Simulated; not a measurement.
# RbO2Er, r2SCAN50: a self-consistent calculation at fixed positions

Program: an electronic-structure code (development build), plane waves with its own PAW datasets. The cell is a known structure type with other elements put in, at an estimated volume. It was generated, and needn't be a real material.

## Input

Lengths are in Å, energies in eV and positions fractional. Keys for the starting density, mixing and convergence are left out.

```yaml
crystal:
  lattice:
    - [1.844487, 3.194742, 0.0]
    - [-1.844487, 3.194742, 0.0]
    - [0.0, -2.129825, 6.30031]
  atoms:
    - { symbol: Rb, position: [0.0, 0.0, 0.0] }
    - { symbol: O, position: [0.23, 0.23, 0.69] }
    - { symbol: O, position: [0.77, 0.77, 0.31] }
    - { symbol: Er, position: [0.5, 0.5, 0.5], spin: 3.0 }
kpoints:
  mp_grid: { grid: [3, 3, 2], shift: [0, 0, 0] }
magnetization:
  spin_polarized: true
scf:
  occupations: { method: fermi_dirac }
hamiltonian:
  pseudopotentials: { kind: paw }
  xc: r2scan50
basis:
  ecutwfc: 500
```

## Result

The hybrid ran on the mesh above. Its free energy and density were then corrected to a 6×6×3 mesh, by adding the change that an r2SCAN run showed between the two meshes.

- Free energy: -16510.7402 eV per cell, -4127.6851 eV per atom (its zero depends on the PAW datasets)
- Valence electrons: 43
- k-points at the start of the run: 8
- Spin: collinear
- Total spin moment of the cell: about 3.0 μB

Electrons near each atom are the smooth valence density's integral over a sphere (radii in Å: Rb 1.40, O 0.95, Er 1.40). The spheres may overlap, only waves up to 11 Å⁻¹ are summed, and the values aren't ionic charges. The spin moments are the program's own, from other spheres that don't overlap.

| Atom | Electrons | Spin moment, μB |
|---|---|---|
| Rb 1 | 7.52 | 0.00 |
| O 2 | 5.68 | -0.01 |
| O 3 | 5.68 | -0.01 |
| Er 4 | 19.60 | 3.00 |

Long-wave Fourier components of the smooth valence density, as its integral over the cell times exp(-iG·r), in electrons:

| h k l | d, Å | Re | Im |
|---|---|---|---|
| 0 0 1 | 6.300 | -16.4 | 0.00 |
| 0 0 2 | 3.150 | 12.2 | 0.00 |
| 1 1 -1 | 3.150 | -9.05 | 0.00 |
| 0 1 0 | 3.150 | -9.06 | 0.00 |
| 1 0 0 | 3.150 | -9.06 | 0.00 |
| 1 1 0 | 3.026 | 9.54 | 0.00 |
| 0 1 -1 | 3.026 | 9.54 | 0.00 |
| 1 0 -1 | 3.026 | 9.54 | 0.00 |
| 0 1 1 | 2.647 | 24.1 | 0.00 |
| 1 1 -2 | 2.647 | 24.1 | 0.00 |
| 1 0 1 | 2.647 | 24.1 | 0.00 |
| 0 1 -2 | 2.440 | -4.81 | 0.00 |
| 1 1 1 | 2.440 | -4.81 | 0.00 |
| 1 0 -2 | 2.440 | -4.81 | 0.00 |

This state isn't known to be the ground state. A hybrid can settle in a wrong state on a partly filled d or f shell, so these values are doubtful.
